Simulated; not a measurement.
# Cd4Er2, PBE: a self-consistent calculation at fixed positions

Program: an electronic-structure code (development build), plane waves with its own PAW datasets. The cell is a known structure type with other elements put in, at an estimated volume. It was generated, and needn't be a real material.

## Input

Lengths are in Å, energies in eV and positions fractional. Keys for the starting density, mixing and convergence are left out.

```yaml
crystal:
  lattice:
    - [0.0, 3.83694294, 0.0]
    - [7.67388589, 0.0, 0.0]
    - [1.91847197, 1.91847197, -4.78755129]
  atoms:
    - { symbol: Cd, position: [0.326, 0.163, 0.348], spin: 0.0 }
    - { symbol: Cd, position: [0.326, 0.663, 0.348], spin: 0.0 }
    - { symbol: Cd, position: [0.674, 0.337, 0.652], spin: 0.0 }
    - { symbol: Cd, position: [0.674, 0.837, 0.652], spin: 0.0 }
    - { symbol: Er, position: [0.0, 0.0, 0.0], spin: 3.0 }
    - { symbol: Er, position: [0.0, 0.5, 0.0], spin: 3.0 }
kpoints:
  mp_grid: { grid: [5, 3, 4], shift: [0.0, 0.5, 0.0] }
magnetization:
  spin_polarized: true
scf:
  occupations: { method: cold, width: 0.1292 }
hamiltonian:
  pseudopotentials: { kind: paw }
  xc: pbe
basis:
  ecutwfc: 420
```

## Result

- Free energy: -57193.4063 eV per cell, -9532.2344 eV per atom (its zero depends on the PAW datasets)
- Energy extrapolated to zero smearing: -57193.3821 eV per cell
- Valence electrons: 124
- k-points at the start of the run: 31
- Spin: collinear
- Total spin moment of the cell: about 5.0 μB

Electrons near each atom are the smooth valence density's integral over a sphere (radii in Å: Cd 1.40, Er 1.40). The spheres may overlap, only waves up to 11 Å⁻¹ are summed, and the values aren't ionic charges. The spin moments are the program's own, from other spheres that don't overlap.

| Atom | Electrons | Spin moment, μB |
|---|---|---|
| Cd 1 | 18.83 | 0.00 |
| Cd 2 | 18.83 | 0.00 |
| Cd 3 | 18.83 | 0.00 |
| Cd 4 | 18.83 | 0.00 |
| Er 5 | 19.96 | 2.46 |
| Er 6 | 19.96 | 2.46 |

Long-wave Fourier components of the smooth valence density, as the integral over the cell of the density times exp(-iG·r), in electrons:

| h k l | d, Å | Re | Im |
|---|---|---|---|
| 0 0 1 | 4.788 | -2.71 | 0.00 |
| 0 2 1 | 3.562 | 4.51 | 0.00 |
| 1 0 1 | 3.562 | 4.51 | 0.00 |
| 1 0 0 | 3.562 | 4.50 | 0.00 |
| 0 2 0 | 3.562 | 4.51 | 0.00 |
| 1 2 1 | 2.713 | 77.0 | 0.00 |
| 1 -2 0 | 2.713 | 77.0 | 0.00 |
| 0 2 2 | 2.454 | 70.3 | 0.00 |
| 1 0 2 | 2.454 | 70.4 | 0.00 |
| 1 0 -1 | 2.454 | 70.4 | 0.00 |
| 0 2 -1 | 2.454 | 70.4 | 0.00 |
| 0 0 2 | 2.394 | 9.66 | 0.00 |
| 1 2 2 | 2.360 | -1.11 | 0.00 |
| 1 -2 -1 | 2.360 | -1.11 | 0.00 |

This state isn't known to be the ground state. An open f shell has many self-consistent states, and a run often ends in a higher one.
